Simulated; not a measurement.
# Bi4Si2O8, PBE: a self-consistent calculation at fixed positions

Program: an electronic-structure code (development build), plane waves with its own PAW datasets. The cell is a known structure type with other elements put in, at an estimated volume. It was generated, and needn't be a real material.

## Input

Lengths are in Å, energies in eV and positions fractional. Keys for the starting density, mixing and convergence are left out.

```yaml
crystal:
  lattice:
    - [0.0, 0.0, 5.93047]
    - [4.327166, -4.327166, 2.965235]
    - [4.327166, 4.327166, -2.965235]
  atoms:
    - { symbol: Bi, position: [0.3222, 0.8556, 0.5] }
    - { symbol: Bi, position: [0.1778, 0.5, 0.8556] }
    - { symbol: Bi, position: [0.6778, 0.1444, 0.5] }
    - { symbol: Bi, position: [0.8222, 0.5, 0.1444] }
    - { symbol: Si, position: [0.1699, 0.0, 0.0] }
    - { symbol: Si, position: [0.6699, 0.0, 0.0] }
    - { symbol: O, position: [0.248, 0.112, 0.308] }
    - { symbol: O, position: [0.36, 0.692, 0.112] }
    - { symbol: O, position: [0.052, 0.888, 0.692] }
    - { symbol: O, position: [0.94, 0.308, 0.888] }
    - { symbol: O, position: [0.748, 0.692, 0.888] }
    - { symbol: O, position: [0.86, 0.888, 0.308] }
    - { symbol: O, position: [0.552, 0.308, 0.112] }
    - { symbol: O, position: [0.44, 0.112, 0.692] }
kpoints:
  mp_grid: { grid: [4, 3, 3], shift: [0.5, 0.5, 0.5] }
magnetization:
  spin_polarized: false
scf:
  occupations: { method: fermi_dirac }
  lower_state_search: "off"
hamiltonian:
  pseudopotentials: { kind: paw }
  xc: pbe
basis:
  ecutwfc: 420
```

## Result

- Free energy: -55391.4997 eV per cell, -3956.5357 eV per atom (its zero depends on the PAW datasets)
- Energy extrapolated to zero smearing: -55391.4729 eV per cell
- Valence electrons: 116
- k-points at the start of the run: 12
- Spin: not polarised

Electrons near each atom are the smooth valence density's integral over a sphere (radii in Å: Bi 1.40, Si 1.40, O 0.95). The spheres may overlap, only waves up to 11 Å⁻¹ are summed, and the values aren't ionic charges.

| Atom | Electrons |
|---|---|
| Bi 1 | 12.75 |
| Bi 2 | 12.75 |
| Bi 3 | 12.75 |
| Bi 4 | 12.75 |
| Si 5 | 3.60 |
| Si 6 | 3.60 |
| O 7 | 5.66 |
| O 8 | 5.66 |
| O 9 | 5.66 |
| O 10 | 5.66 |
| O 11 | 5.66 |
| O 12 | 5.66 |
| O 13 | 5.66 |
| O 14 | 5.66 |

Long-wave Fourier components of the smooth valence density, as its integral over the cell times exp(-iG·r), in electrons:

| h k l | d, Å | Re | Im |
|---|---|---|---|
| 0 0 1 | 6.120 | 5.55 | 0.00 |
| 0 1 0 | 6.120 | 5.55 | 0.00 |
| 0 1 1 | 4.327 | -33.0 | 0.00 |
| 0 1 -1 | 4.327 | -33.0 | 0.00 |
| 1 0 1 | 3.241 | 17.0 | 9.77 |
| 1 -1 0 | 3.241 | -17.0 | -9.77 |
| 1 -1 -1 | 3.241 | 17.0 | 9.77 |
| 1 0 -2 | 3.241 | -17.0 | -9.77 |
| 1 1 1 | 3.241 | -17.0 | -9.77 |
| 1 2 0 | 3.241 | 17.0 | 9.77 |
| 1 1 -2 | 3.241 | 17.0 | 9.77 |
| 1 2 -1 | 3.241 | -17.0 | -9.77 |
| 0 0 2 | 3.060 | 3.52 | 0.00 |
| 0 2 0 | 3.060 | 3.52 | 0.00 |

This state isn't known to be the ground state.
